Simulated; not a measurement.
# BeF4, PBE: a self-consistent calculation at fixed positions

Program: an electronic-structure code (development build), plane waves with its own PAW datasets. The system is an isolated atom, molecule or cluster in a periodic box.

## Input

Lengths are in Å, energies in eV and positions fractional. Keys for the starting density, mixing and convergence are left out.

```yaml
crystal:
  lattice:
    - [12.586334, 0.0, 0.0]
    - [0.0, 12.738327, 0.0]
    - [0.0, 0.0, 12.950809]
  atoms:
    - { symbol: Be, position: [0.471773394, 0.483621101, 0.494433456] }
    - { symbol: F, position: [0.425000325, 0.580070763, 0.492033622] }
    - { symbol: F, position: [0.435629371, 0.419929237, 0.41303951] }
    - { symbol: F, position: [0.436287136, 0.431609126, 0.58696049] }
    - { symbol: F, position: [0.574999675, 0.485747418, 0.491788685] }
kpoints:
  mp_grid: { grid: [1, 1, 1], shift: [0.0, 0.0, 0.0] }
magnetization:
  spin_polarized: false
scf:
  occupations: { method: fermi_dirac }
  lower_state_search: "off"
hamiltonian:
  pseudopotentials: { kind: paw }
  xc: pbe
basis:
  ecutwfc: 420
```

## Result

- Free energy: -3320.9003 eV per cell, -664.1801 eV per atom (its zero depends on the PAW datasets)
- Energy extrapolated to zero smearing: -3320.7046 eV per cell
- Valence electrons: 30
- k-points at the start of the run: 1
- Spin: not polarised

Electrons near each atom are the smooth valence density's integral over a sphere (radii in Å: Be 1.31, F 0.96). The spheres may overlap, only waves up to 11 Å⁻¹ are summed, and the values aren't ionic charges.

| Atom | Electrons |
|---|---|
| Be 1 | 10.30 |
| F 2 | 6.62 |
| F 3 | 6.58 |
| F 4 | 6.56 |
| F 5 | 6.66 |

Long-wave Fourier components of the smooth valence density, as its integral over the cell times exp(-iG·r), in electrons:

| h k l | d, Å | Re | Im |
|---|---|---|---|
| 0 0 1 | 12.951 | -27.4 | -0.76 |
| 0 1 0 | 12.738 | -27.0 | -3.68 |
| 1 0 0 | 12.586 | -26.7 | -5.73 |
| 0 1 1 | 9.082 | 24.6 | 3.30 |
| 0 1 -1 | 9.082 | 24.8 | 2.13 |
| 1 0 1 | 9.026 | 24.4 | 5.51 |
| 1 0 -1 | 9.026 | 24.4 | 4.17 |
| 1 1 0 | 8.953 | 23.4 | 8.08 |
| 1 -1 0 | 8.953 | 24.8 | 1.25 |
| 1 1 1 | 7.365 | -21.7 | -6.92 |
| 1 1 -1 | 7.365 | -21.8 | -5.93 |
| 1 -1 1 | 7.365 | -22.5 | -1.87 |
| 1 -1 -1 | 7.365 | -22.2 | -0.83 |
| 0 0 2 | 6.475 | 20.7 | 1.45 |

This state isn't known to be the ground state.
